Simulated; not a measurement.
# Co2, PBE: a self-consistent calculation at fixed positions

Program: an electronic-structure code (development build), plane waves with its own PAW datasets. The cell is a known structure type with other elements put in, at an estimated volume. It was generated, and needn't be a real material.

## Input

Lengths are in Å, energies in eV and positions fractional. Keys for the starting density, mixing and convergence are left out.

```yaml
crystal:
  lattice:
    - [2.54923688, 0.0, 0.0]
    - [0.0, 2.54923688, 0.0]
    - [0.0, 0.0, 3.60516537]
  atoms:
    - { symbol: Co, position: [0.0, 0.0, 0.0], spin: 2.75, spin_axis: [0.0, 0.0, 1.0] }
    - { symbol: Co, position: [0.5, 0.5, 0.5], spin: 2.75, spin_axis: [0.75076, 0.0, -0.66058] }
kpoints:
  mp_grid: { grid: [7, 7, 5], shift: [0.0, 0.0, 0.0] }
magnetization:
  noncollinear: true
  spin_orbit: false
scf:
  occupations: { method: fermi_dirac, width: 0.0252 }
hamiltonian:
  pseudopotentials: { kind: paw }
  xc: pbe
basis:
  ecutwfc: 420
```

## Result

The moments were held by a constraint that the input above leaves out: spin_locking {"lock_directions": true}.

- Free energy: -10251.7290 eV per cell, -5125.8645 eV per atom (its zero depends on the PAW datasets)
- Energy extrapolated to zero smearing: -10251.7234 eV per cell
- Valence electrons: 34
- k-points at the start of the run: 30
- Spin: spinor wavefunctions
- Total spin moment of the cell: about (0.9, 0.0, 0.4) μB

Electrons near each atom are the smooth valence density's integral over a sphere (radii in Å: Co 1.39). The spheres may overlap, only waves up to 11 Å⁻¹ are summed, and the values aren't ionic charges. The spin moments are the program's own, under a smooth weight round each atom that overlaps its neighbours', so an atom can show some of a neighbour's spin and they needn't add up to the total.

| Atom | Electrons | Spin moment (x, y, z), μB |
|---|---|---|
| Co 1 | 16.77 | 0.00, 0.00, 1.19 |
| Co 2 | 16.77 | 0.89, 0.00, -0.78 |

Long-wave Fourier components of the smooth valence density, as its integral over the cell times exp(-iG·r), in electrons:

| h k l | d, Å | Re | Im |
|---|---|---|---|
| 0 1 1 | 2.081 | 19.7 | 0.00 |
| 0 1 -1 | 2.081 | 19.7 | 0.00 |
| 1 0 1 | 2.081 | 19.7 | 0.00 |
| 1 0 -1 | 2.081 | 19.7 | 0.00 |
| 0 0 2 | 1.803 | 17.3 | 0.00 |
| 1 1 0 | 1.803 | 17.3 | 0.00 |
| 1 -1 0 | 1.803 | 17.3 | 0.00 |
| 1 1 2 | 1.275 | 11.2 | 0.00 |
| 1 1 -2 | 1.275 | 11.2 | 0.00 |
| 1 -1 2 | 1.275 | 11.2 | 0.00 |
| 1 -1 -2 | 1.275 | 11.2 | 0.00 |
| 0 2 0 | 1.275 | 11.3 | 0.00 |
| 2 0 0 | 1.275 | 11.3 | 0.00 |
| 0 1 3 | 1.087 | 8.39 | 0.00 |
